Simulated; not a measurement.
# W2Se4, PBE with spin-orbit coupling: a self-consistent calculation at fixed positions

Program: an electronic-structure code (development build), plane waves with its own PAW datasets. The cell matches entry 9012193 of the Crystallography Open Database, at 1.009 times its volume per atom.

## Input

Lengths are in Å, energies in eV and positions fractional. Keys for the starting density, mixing and convergence are left out.

```yaml
crystal:
  lattice:
    - [3.291465, 0.0, 0.0]
    - [-1.645733, 2.850497, 0.0]
    - [0.0, 0.0, 12.997376]
  atoms:
    - { symbol: W, position: [0.33333, 0.66667, 0.25], spin: 1, spin_axis: [0.0, 0.0, 1.0] }
    - { symbol: W, position: [0.66666, 0.33333, 0.75], spin: 1, spin_axis: [0.0, 0.0, 1.0] }
    - { symbol: Se, position: [0.33333, 0.66667, 0.6211] }
    - { symbol: Se, position: [0.66666, 0.33333, 0.1211] }
    - { symbol: Se, position: [0.33333, 0.66667, 0.8789] }
    - { symbol: Se, position: [0.66667, 0.33334, 0.3789] }
kpoints:
  mp_grid: { grid: [6, 6, 2], shift: [0.0, 0.0, 0.5] }
magnetization:
  noncollinear: true
  spin_orbit: true
scf:
  occupations: { method: gaussian, width: 0.0262 }
hamiltonian:
  pseudopotentials: { kind: paw_fr }
  xc: pbe
basis:
  ecutwfc: 420
```

## Result

- Free energy: -42699.0720 eV per cell, -7116.5120 eV per atom (its zero depends on the PAW datasets)
- Energy extrapolated to zero smearing: -42699.0720 eV per cell
- Valence electrons: 92
- k-points at the start of the run: 7
- Spin: spinor wavefunctions, with every site's spin moment under 0.01 μB

Electrons near each atom are the smooth valence density's integral over a sphere (radii in Å: W 1.40, Se 1.40). The spheres may overlap, only waves up to 11 Å⁻¹ are summed, and the values aren't ionic charges.

| Atom | Electrons |
|---|---|
| W 1 | 12.60 |
| W 2 | 12.60 |
| Se 3 | 15.25 |
| Se 4 | 15.25 |
| Se 5 | 15.25 |
| Se 6 | 15.25 |

Long-wave Fourier components of the smooth valence density, as its integral over the cell times exp(-iG·r), in electrons:

| h k l | d, Å | Re | Im |
|---|---|---|---|
| 0 0 2 | 6.499 | -21.1 | 0.00 |
| 0 0 4 | 3.249 | -29.5 | 0.00 |
| 0 1 0 | 2.850 | -28.0 | 0.00 |
| 1 0 0 | 2.850 | -28.0 | 0.00 |
| 1 -1 0 | 2.850 | -28.0 | 0.00 |
| 0 1 1 | 2.784 | -13.1 | 0.00 |
| 0 1 -1 | 2.784 | 13.1 | 0.00 |
| 1 0 1 | 2.784 | 13.1 | 0.00 |
| 1 0 -1 | 2.784 | -13.1 | 0.00 |
| 1 -1 1 | 2.784 | -13.1 | 0.00 |
| 1 -1 -1 | 2.784 | 13.1 | 0.00 |
| 0 1 2 | 2.610 | 5.09 | 0.00 |
| 0 1 -2 | 2.610 | 5.09 | 0.00 |
| 1 0 2 | 2.610 | 5.09 | 0.00 |

This state isn't known to be the ground state.
